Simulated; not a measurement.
# Sc6RhTe2, PBE: a self-consistent calculation at fixed positions

Program: an electronic-structure code (development build), plane waves with its own PAW datasets. The cell is strained, with displaced atoms. It was generated, and needn't be a real material.

## Input

Lengths are in Å, energies in eV and positions fractional. Keys for the starting density, mixing and convergence are left out.

```yaml
crystal:
  lattice:
    - [3.955164, 6.488109, -0.156521]
    - [-3.99936, 6.513625, -0.039422]
    - [-0.05823, -0.056255, 3.707641]
  atoms:
    - { symbol: Sc, position: [0.252532, 0.75603, 0.017063] }
    - { symbol: Sc, position: [0.762718, 0.002905, 0.02677] }
    - { symbol: Sc, position: [0.993651, 0.237223, 0.991226] }
    - { symbol: Sc, position: [0.601872, 0.401809, 0.487079] }
    - { symbol: Sc, position: [0.385648, 0.014101, 0.492781] }
    - { symbol: Sc, position: [0.992631, 0.607193, 0.507628] }
    - { symbol: Rh, position: [0.005452, 0.004012, 0.507937] }
    - { symbol: Te, position: [0.327862, 0.323239, 0.995311] }
    - { symbol: Te, position: [0.670968, 0.662124, 0.982592] }
kpoints:
  mp_grid: { grid: [3, 3, 5], shift: [0.5, 0.0, 0.0] }
magnetization:
  spin_polarized: false
scf:
  occupations: { method: fermi_dirac }
  lower_state_search: "off"
hamiltonian:
  pseudopotentials: { kind: paw }
  xc: pbe
basis:
  ecutwfc: 420
```

## Result

- Free energy: -33184.4703 eV per cell, -3687.1634 eV per atom (its zero depends on the PAW datasets)
- Energy extrapolated to zero smearing: -33184.3056 eV per cell
- Valence electrons: 115
- k-points at the start of the run: 23
- Spin: not polarised

Electrons near each atom are the smooth valence density's integral over a sphere (radii in Å: Sc 1.40, Rh 1.40, Te 1.40). The spheres may overlap, only waves up to 11 Å⁻¹ are summed, and the values aren't ionic charges.

| Atom | Electrons |
|---|---|
| Sc 1 | 9.62 |
| Sc 2 | 9.69 |
| Sc 3 | 9.78 |
| Sc 4 | 9.55 |
| Sc 5 | 9.58 |
| Sc 6 | 9.53 |
| Rh 7 | 16.48 |
| Te 8 | 14.31 |
| Te 9 | 14.31 |

Long-wave Fourier components of the smooth valence density, as its integral over the cell times exp(-iG·r), in electrons:

| h k l | d, Å | Re | Im |
|---|---|---|---|
| 0 1 0 | 6.805 | 6.81 | -1.62 |
| 1 0 0 | 6.761 | 7.03 | -0.35 |
| 1 1 0 | 6.498 | 5.97 | -2.41 |
| 1 -1 0 | 3.976 | 20.2 | -3.90 |
| 1 2 0 | 3.816 | 18.3 | -0.81 |
| 2 1 0 | 3.793 | 17.5 | 2.52 |
| 0 0 1 | 3.705 | 9.27 | -0.04 |
| 0 2 0 | 3.402 | 4.55 | -3.97 |
| 2 0 0 | 3.380 | 3.13 | 1.91 |
| 1 0 -1 | 3.308 | -9.90 | -0.59 |
| 0 1 1 | 3.268 | -9.80 | -1.44 |
| 1 1 -1 | 3.262 | -11.7 | 1.43 |
| 2 2 0 | 3.249 | 7.40 | -3.52 |
| 0 1 -1 | 3.240 | -9.45 | 1.31 |

This state isn't known to be the ground state.
